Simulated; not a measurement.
# Te2O4La4, PBE: a self-consistent calculation at fixed positions

Program: an electronic-structure code (development build), plane waves with its own PAW datasets. The cell is strained, with displaced atoms. It was generated, and needn't be a real material.

## Input

Lengths are in Å, energies in eV and positions fractional. Keys for the starting density, mixing and convergence are left out.

```yaml
crystal:
  lattice:
    - [-0.133663, 8.77167, -0.046567]
    - [3.974837, -0.066831, -0.06144]
    - [2.051578, 2.196479, -6.743186]
  atoms:
    - { symbol: Te, position: [0.999872, 0.00106, 0.998978] }
    - { symbol: Te, position: [0.503535, 0.007791, 0.999526] }
    - { symbol: O, position: [0.122019, 0.739403, 0.499931] }
    - { symbol: O, position: [0.619212, 0.751593, 0.503212] }
    - { symbol: O, position: [0.376328, 0.244483, 0.499303] }
    - { symbol: O, position: [0.87374, 0.239825, 0.498347] }
    - { symbol: La, position: [0.172769, 0.350709, 0.311124] }
    - { symbol: La, position: [0.670169, 0.326166, 0.324048] }
    - { symbol: La, position: [0.331294, 0.667325, 0.678939] }
    - { symbol: La, position: [0.832503, 0.64803, 0.682145] }
kpoints:
  mp_grid: { grid: [2, 5, 3], shift: [0.0, 0.5, 0.5] }
magnetization:
  spin_polarized: false
scf:
  occupations: { method: fermi_dirac }
  lower_state_search: "off"
hamiltonian:
  pseudopotentials: { kind: paw }
  xc: pbe
basis:
  ecutwfc: 420
```

## Result

- Free energy: -41249.6257 eV per cell, -4124.9626 eV per atom (its zero depends on the PAW datasets)
- Energy extrapolated to zero smearing: -41249.6257 eV per cell
- Valence electrons: 100
- k-points at the start of the run: 16
- Spin: not polarised

Electrons near each atom are the smooth valence density's integral over a sphere (radii in Å: Te 1.40, O 0.95, La 1.40). The spheres may overlap, only waves up to 11 Å⁻¹ are summed, and the values aren't ionic charges.

| Atom | Electrons |
|---|---|
| Te 1 | 14.16 |
| Te 2 | 14.16 |
| O 3 | 5.67 |
| O 4 | 5.69 |
| O 5 | 5.69 |
| O 6 | 5.68 |
| La 7 | 8.20 |
| La 8 | 8.25 |
| La 9 | 8.25 |
| La 10 | 8.22 |

Long-wave Fourier components of the smooth valence density, as the integral over the cell of the density times exp(-iG·r), in electrons:

| h k l | d, Å | Re | Im |
|---|---|---|---|
| 1 0 0 | 8.305 | -0.21 | 0.23 |
| 0 0 1 | 6.698 | -8.97 | 0.09 |
| 1 0 1 | 6.293 | 0.15 | -0.04 |
| 1 0 -1 | 4.549 | 0.76 | 0.00 |
| 2 0 1 | 4.181 | 10.1 | -0.21 |
| 2 0 0 | 4.152 | 11.4 | -0.21 |
| 0 1 1 | 3.840 | 10.2 | -0.76 |
| 0 1 0 | 3.777 | 10.9 | -0.76 |
| 1 -1 0 | 3.618 | -1.53 | 0.21 |
| 1 1 1 | 3.558 | 0.97 | 0.28 |
| 1 0 2 | 3.523 | -0.95 | 0.67 |
| 1 -1 -1 | 3.417 | 0.32 | -0.45 |
| 0 0 2 | 3.349 | 27.7 | -0.03 |
| 1 1 0 | 3.283 | 0.06 | 1.27 |

This state isn't known to be the ground state.
